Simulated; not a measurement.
# TlH, BLYP with spin-orbit coupling: a self-consistent calculation at fixed positions

Program: an electronic-structure code (development build), plane waves with its own PAW datasets. The cell is a known structure type with other elements put in, at an estimated volume. It was generated, and needn't be a real material.

## Input

Lengths are in Å, energies in eV and positions fractional. Keys for the starting density, mixing and convergence are left out.

```yaml
crystal:
  lattice:
    - [3.223143, 0.0, 0.0]
    - [0.0, 3.223143, 0.0]
    - [0.0, 0.0, 3.223143]
  atoms:
    - { symbol: Tl, position: [0.5, 0.5, 0.5] }
    - { symbol: H, position: [0.0, 0.0, 0.0] }
kpoints:
  mp_grid: { grid: [6, 6, 6], shift: [0.0, 0.0, 0.0] }
magnetization:
  noncollinear: true
  spin_orbit: true
scf:
  occupations: { method: fermi_dirac }
hamiltonian:
  pseudopotentials: { kind: paw_fr }
  xc: blyp
basis:
  ecutwfc: 420
```

## Result

- Free energy: -11522.9567 eV per cell, -5761.4784 eV per atom (its zero depends on the PAW datasets)
- Energy extrapolated to zero smearing: -11522.9505 eV per cell
- Valence electrons: 14
- k-points at the start of the run: 20
- Spin: spinor wavefunctions, with every site's spin moment under 0.01 μB

Electrons near each atom are the smooth valence density's integral over a sphere (radii in Å: Tl 1.40, H 0.66). The spheres may overlap, only waves up to 11 Å⁻¹ are summed, and the values aren't ionic charges.

| Atom | Electrons |
|---|---|
| Tl 1 | 11.24 |
| H 2 | 0.58 |

Long-wave Fourier components of the smooth valence density, as its integral over the cell times exp(-iG·r), in electrons:

| h k l | d, Å | Re | Im |
|---|---|---|---|
| 0 0 1 | 3.223 | -6.63 | 0.00 |
| 0 1 0 | 3.223 | -6.63 | 0.00 |
| 1 0 0 | 3.223 | -6.63 | 0.00 |
| 0 1 1 | 2.279 | 5.35 | 0.00 |
| 0 1 -1 | 2.279 | 5.35 | 0.00 |
| 1 0 1 | 2.279 | 5.35 | 0.00 |
| 1 0 -1 | 2.279 | 5.35 | 0.00 |
| 1 1 0 | 2.279 | 5.35 | 0.00 |
| 1 -1 0 | 2.279 | 5.35 | 0.00 |
| 1 1 1 | 1.861 | -2.91 | 0.00 |
| 1 1 -1 | 1.861 | -2.91 | 0.00 |
| 1 -1 1 | 1.861 | -2.91 | 0.00 |
| 1 -1 -1 | 1.861 | -2.91 | 0.00 |
| 0 0 2 | 1.612 | 2.58 | 0.00 |

This state isn't known to be the ground state.
